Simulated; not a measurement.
# Y2Ru2N8, r2SCAN: a self-consistent calculation at fixed positions

Program: an electronic-structure code (development build), plane waves with its own PAW datasets. The cell is a known structure type with other elements put in, then strained and with its atoms displaced. It was generated, and needn't be a real material.

## Input

Lengths are in Å, energies in eV and positions fractional. Keys for the starting density, mixing and convergence are left out.

```yaml
crystal:
  lattice:
    - [5.152633, -0.017997, -0.018669]
    - [-0.018538, 5.442063, -0.006852]
    - [-0.575969, -0.004434, 5.16572]
  atoms:
    - { symbol: "Y", position: [0.258995, 0.771404, 0.016988] }
    - { symbol: "Y", position: [0.732998, 0.238481, 0.025342] }
    - { symbol: Ru, position: [0.257397, 0.308363, 0.490021] }
    - { symbol: Ru, position: [0.719679, 0.707493, 0.509993] }
    - { symbol: "N", position: [0.507109, 0.433465, 0.276786] }
    - { symbol: "N", position: [0.980684, 0.515423, 0.769771] }
    - { symbol: "N", position: [0.492897, 0.560684, 0.734684] }
    - { symbol: "N", position: [0.987635, 0.52511, 0.251774] }
    - { symbol: "N", position: [0.09705, 0.07336, 0.280667] }
    - { symbol: "N", position: [0.418737, 0.082729, 0.716683] }
    - { symbol: "N", position: [0.927978, 0.932843, 0.751217] }
    - { symbol: "N", position: [0.585868, 0.901629, 0.260341] }
kpoints:
  mp_grid: { grid: [4, 4, 4], shift: [0.0, 0.0, 0.5] }
magnetization:
  spin_polarized: false
scf:
  occupations: { method: fermi_dirac, width: 0.0194 }
  lower_state_search: "off"
hamiltonian:
  pseudopotentials: { kind: paw }
  xc: r2scan
basis:
  ecutwfc: 500
```

## Result

- Free energy: -22572.5518 eV per cell, -1881.0460 eV per atom (its zero depends on the PAW datasets)
- Energy extrapolated to zero smearing: -22572.5457 eV per cell
- Valence electrons: 94
- k-points at the start of the run: 32
- Spin: not polarised

Electrons near each atom are the smooth valence density's integral over a sphere (radii in Å: Y 1.40, Ru 1.40, N 1.02). The spheres may overlap, only waves up to 11 Å⁻¹ are summed, and the values aren't ionic charges.

| Atom | Electrons |
|---|---|
| Y 1 | 9.27 |
| Y 2 | 9.20 |
| Ru 3 | 15.97 |
| Ru 4 | 15.95 |
| N 5 | 4.93 |
| N 6 | 4.64 |
| N 7 | 4.85 |
| N 8 | 4.72 |
| N 9 | 4.84 |
| N 10 | 4.80 |
| N 11 | 4.66 |
| N 12 | 5.01 |

Long-wave Fourier components of the smooth valence density, as its integral over the cell times exp(-iG·r), in electrons:

| h k l | d, Å | Re | Im |
|---|---|---|---|
| 0 1 0 | 5.442 | -8.05 | 1.58 |
| 0 0 1 | 5.164 | -12.5 | -2.22 |
| 1 0 0 | 5.119 | -4.51 | 0.12 |
| 1 0 -1 | 3.863 | 4.33 | 0.59 |
| 0 1 -1 | 3.751 | 10.8 | 0.33 |
| 1 -1 0 | 3.742 | 12.1 | -0.26 |
| 0 1 1 | 3.741 | 3.54 | 0.59 |
| 1 1 0 | 3.715 | -11.1 | -0.86 |
| 1 0 1 | 3.444 | 2.44 | 1.12 |
| 1 -1 -1 | 3.155 | -34.1 | -3.72 |
| 1 1 -1 | 3.145 | 30.7 | 1.49 |
| 1 -1 1 | 2.918 | -26.8 | -0.97 |
| 1 1 1 | 2.901 | 23.4 | 0.20 |
| 0 2 0 | 2.721 | -6.16 | 0.74 |

This state isn't known to be the ground state.
